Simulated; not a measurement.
# Ag2Mg2As2CdCo3N, r2SCAN: a self-consistent calculation at fixed positions

Program: an electronic-structure code (development build), plane waves with its own PAW datasets. The cell is a stack of two films. It was generated, and needn't be a real material.

## Input

Lengths are in Å, energies in eV and positions fractional. Keys for the starting density, mixing and convergence are left out.

```yaml
crystal:
  lattice:
    - [4.032055, 0.023267, 0.060551]
    - [-1.056076, 3.771004, -0.04071]
    - [0.176006, -0.076792, 11.780927]
  atoms:
    - { symbol: Ag, position: [0.492612, 0.699557, 0.168645], spin: 0.0 }
    - { symbol: Ag, position: [0.164165, 0.012747, 0.47382], spin: 0.0 }
    - { symbol: Mg, position: [0.809993, 0.33337, 0.086748], spin: 0.0 }
    - { symbol: Mg, position: [0.47725, 0.653055, 0.409528], spin: 0.0 }
    - { symbol: As, position: [0.140525, 0.9924, 0.249604], spin: 0.0 }
    - { symbol: As, position: [0.793318, 0.303955, 0.571787], spin: 0.0 }
    - { symbol: Cd, position: [0.849116, 0.301068, 0.756716], spin: 0.0 }
    - { symbol: Co, position: [0.350148, 0.827965, 0.77459], spin: 3.0 }
    - { symbol: Co, position: [0.881615, 0.792342, 0.917718], spin: 3.0 }
    - { symbol: Co, position: [0.329303, 0.27814, 0.909625], spin: 3.0 }
    - { symbol: "N", position: [0.362684, 0.814409, 0.908743], spin: 0.0 }
kpoints:
  mp_grid: { grid: [5, 5, 2], shift: [0.0, 0.5, 0.0] }
magnetization:
  spin_polarized: true
scf:
  occupations: { method: fermi_dirac, width: 0.1017 }
hamiltonian:
  pseudopotentials: { kind: paw }
  xc: r2scan
basis:
  ecutwfc: 500
```

## Result

- Free energy: -52831.6793 eV per cell, -4802.8799 eV per atom (its zero depends on the PAW datasets)
- Energy extrapolated to zero smearing: -52831.6012 eV per cell
- Valence electrons: 164
- k-points at the start of the run: 26
- Spin: collinear
- Total spin moment of the cell: about 3.9 μB

Electrons near each atom are the smooth valence density's integral over a sphere (radii in Å: Ag 1.40, Mg 1.40, As 1.40, Cd 1.40, Co 1.39, N 1.02). The spheres may overlap, only waves up to 11 Å⁻¹ are summed, and the values aren't ionic charges. The spin moments are the program's own, from other spheres that don't overlap.

| Atom | Electrons | Spin moment, μB |
|---|---|---|
| Ag 1 | 18.42 | -0.01 |
| Ag 2 | 18.41 | 0.00 |
| Mg 3 | 9.11 | -0.02 |
| Mg 4 | 9.16 | 0.00 |
| As 5 | 14.30 | -0.01 |
| As 6 | 14.41 | 0.02 |
| Cd 7 | 19.29 | 0.00 |
| Co 8 | 17.69 | 0.97 |
| Co 9 | 16.95 | 1.46 |
| Co 10 | 17.16 | 1.32 |
| N 11 | 5.28 | 0.05 |

Long-wave Fourier components of the smooth valence density, as its integral over the cell times exp(-iG·r), in electrons:

| h k l | d, Å | Re | Im |
|---|---|---|---|
| 0 0 1 | 11.776 | 13.8 | 18.1 |
| 0 0 2 | 5.888 | -6.21 | 18.5 |
| 0 0 3 | 3.925 | -40.4 | 4.89 |
| 1 0 0 | 3.888 | 0.46 | -9.44 |
| 0 1 0 | 3.777 | 13.7 | 2.88 |
| 1 0 1 | 3.720 | -18.9 | 12.3 |
| 1 0 -1 | 3.664 | 3.04 | -5.71 |
| 0 1 -1 | 3.610 | -27.0 | 14.7 |
| 0 1 1 | 3.583 | 8.66 | 6.47 |
| 1 0 2 | 3.283 | 33.0 | 5.22 |
| 1 0 -2 | 3.207 | -18.6 | 2.72 |
| 0 1 -2 | 3.198 | 10.6 | -23.5 |
| 0 1 2 | 3.160 | -13.7 | 3.69 |
| 1 -1 0 | 3.157 | -3.15 | -5.78 |

This state isn't known to be the ground state.
